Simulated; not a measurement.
# Se4HgPd2, a composed functional: a self-consistent calculation at fixed positions

Program: an electronic-structure code (development build), plane waves with its own PAW datasets. The cell is a known structure type with other elements put in, at an estimated volume. It was generated, and needn't be a real material.

## Input

Lengths are in Å, energies in eV and positions fractional. Keys for the starting density, mixing and convergence are left out.

```yaml
crystal:
  lattice:
    - [0.0, 5.472084, 0.0]
    - [5.472084, 0.0, 0.0]
    - [2.736042, 2.736042, -5.601196]
  atoms:
    - { symbol: Se, position: [0.367, 0.407, 0.726] }
    - { symbol: Se, position: [0.593, 0.093, 0.274] }
    - { symbol: Se, position: [0.907, 0.867, 0.726] }
    - { symbol: Se, position: [0.133, 0.633, 0.274] }
    - { symbol: Hg, position: [0.0, 0.0, 0.0] }
    - { symbol: Pd, position: [0.75, 0.25, 0.5] }
    - { symbol: Pd, position: [0.5, 0.5, 0.0] }
kpoints:
  mp_grid: { grid: [4, 4, 3], shift: [0.5, 0.5, 0.5] }
magnetization:
  spin_polarized: false
scf:
  occupations: { method: fermi_dirac }
  lower_state_search: "off"
hamiltonian:
  pseudopotentials: { kind: paw }
  xc: { exchange: { pbe: 0.6, rpw86: 0.4 }, correlation: lyp }
basis:
  ecutwfc: 420
```

## Result

- Free energy: -49735.8349 eV per cell, -7105.1193 eV per atom (its zero depends on the PAW datasets)
- Energy extrapolated to zero smearing: -49735.7214 eV per cell
- Valence electrons: 120
- k-points at the start of the run: 24
- Spin: not polarised

Electrons near each atom are the smooth valence density's integral over a sphere (radii in Å: Se 1.40, Hg 1.40, Pd 1.40). The spheres may overlap, only waves up to 11 Å⁻¹ are summed, and the values aren't ionic charges.

| Atom | Electrons |
|---|---|
| Se 1 | 15.07 |
| Se 2 | 15.07 |
| Se 3 | 15.07 |
| Se 4 | 15.07 |
| Hg 5 | 18.89 |
| Pd 6 | 17.35 |
| Pd 7 | 17.31 |

Long-wave Fourier components of the smooth valence density, as its integral over the cell times exp(-iG·r), in electrons:

| h k l | d, Å | Re | Im |
|---|---|---|---|
| 0 0 1 | 5.601 | 8.69 | 0.00 |
| 0 1 0 | 4.917 | 1.37 | -9.87 |
| 0 1 1 | 4.917 | 1.38 | 9.87 |
| 1 0 0 | 4.917 | 1.37 | 9.87 |
| 1 0 1 | 4.917 | 1.38 | -9.87 |
| 1 1 1 | 3.869 | 13.9 | 0.00 |
| 1 -1 0 | 3.869 | 13.9 | 0.00 |
| 1 1 0 | 3.184 | 37.4 | 43.8 |
| 1 1 2 | 3.184 | 37.4 | -43.8 |
| 1 -1 1 | 3.184 | 37.4 | 43.8 |
| 1 -1 -1 | 3.184 | 37.4 | -43.8 |
| 0 1 2 | 3.084 | 0.91 | -14.7 |
| 0 1 -1 | 3.084 | 0.91 | 14.7 |
| 1 0 2 | 3.084 | 0.91 | 14.7 |

This state isn't known to be the ground state.
